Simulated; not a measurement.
# PtCoF6, r2SCAN +U: a self-consistent calculation at fixed positions

Program: an electronic-structure code (development build), plane waves with its own PAW datasets. The cell is strained, with displaced atoms. It was generated, and needn't be a real material.

## Input

Lengths are in Å, energies in eV and positions fractional. Keys for the starting density, mixing and convergence are left out.

```yaml
crystal:
  lattice:
    - [4.962742, -0.002145, -0.041957]
    - [-2.483229, 4.31234, 0.011514]
    - [-0.03739, -2.884237, 4.575395]
  atoms:
    - { symbol: Pt, position: [0.00591, 0.04239, 0.012946] }
    - { symbol: Co, position: [0.459418, 0.938655, 0.53416] }
    - { symbol: F, position: [0.267111, 0.917662, 0.734979] }
    - { symbol: F, position: [0.894273, 0.132727, 0.754889] }
    - { symbol: F, position: [0.694088, 0.523931, 0.78279] }
    - { symbol: F, position: [0.750797, 0.119899, 0.270681] }
    - { symbol: F, position: [0.184651, 0.876036, 0.268827] }
    - { symbol: F, position: [0.320608, 0.44096, 0.218721] }
kpoints:
  mp_grid: { grid: [5, 5, 4], shift: [0.5, 0.0, 0.5] }
magnetization:
  spin_polarized: true
scf:
  occupations: { method: methfessel_paxton, width: 0.0985 }
hamiltonian:
  pseudopotentials: { kind: paw }
  xc: r2scan
  hubbard:
    projectors: all-electron-ortho-atomic
    sites: [{ species: Co, l: d, u_eff: 5.72 }]
basis:
  ecutwfc: 500
```

## Result

- Free energy: -22514.6772 eV per cell, -2814.3347 eV per atom (its zero depends on the PAW datasets)
- Energy extrapolated to zero smearing: -22514.6772 eV per cell
- Valence electrons: 77
- k-points at the start of the run: 50
- Spin: collinear
- Total spin moment of the cell: about 3.0 μB

Electrons near each atom are the smooth valence density's integral over a sphere (radii in Å: Pt 1.40, Co 1.39, F 0.96). The spheres may overlap, only waves up to 11 Å⁻¹ are summed, and the values aren't ionic charges. The spin moments are the program's own, from other spheres that don't overlap.

| Atom | Electrons | Spin moment, μB |
|---|---|---|
| Pt 1 | 18.76 | 0.05 |
| Co 2 | 18.97 | 2.10 |
| F 3 | 7.16 | 0.04 |
| F 4 | 6.85 | 0.03 |
| F 5 | 6.81 | 0.01 |
| F 6 | 6.73 | 0.03 |
| F 7 | 6.78 | 0.03 |
| F 8 | 7.25 | 0.03 |

Eigenvalues of the Hubbard occupation matrices (spin up; spin down):

- Co 2 3d: 0.93 0.98 0.99 0.99 1.00; 0.07 0.08 0.16 0.97 0.99

Long-wave Fourier components of the smooth valence density, as the integral over the cell of the density times exp(-iG·r), in electrons:

| h k l | d, Å | Re | Im |
|---|---|---|---|
| 0 0 1 | 4.569 | 0.30 | 2.00 |
| 1 -1 0 | 4.120 | -3.21 | 3.37 |
| 0 1 -1 | 4.118 | -1.05 | -11.1 |
| 1 0 0 | 4.082 | 1.49 | -5.52 |
| 1 0 -1 | 3.670 | 31.3 | 5.21 |
| 0 1 0 | 3.642 | 30.4 | -0.70 |
| 1 -1 1 | 3.624 | 33.9 | -0.51 |
| 1 -1 -1 | 2.697 | 17.1 | 2.90 |
| 0 1 -2 | 2.688 | 12.0 | 8.77 |
| 1 0 1 | 2.658 | 13.2 | 1.80 |
| 1 -2 1 | 2.488 | 7.58 | -0.04 |
| 1 1 -1 | 2.486 | -1.20 | 7.21 |
| 2 -1 0 | 2.481 | 9.67 | 5.97 |
| 1 0 -2 | 2.329 | 2.65 | -5.50 |

This state isn't known to be the ground state.
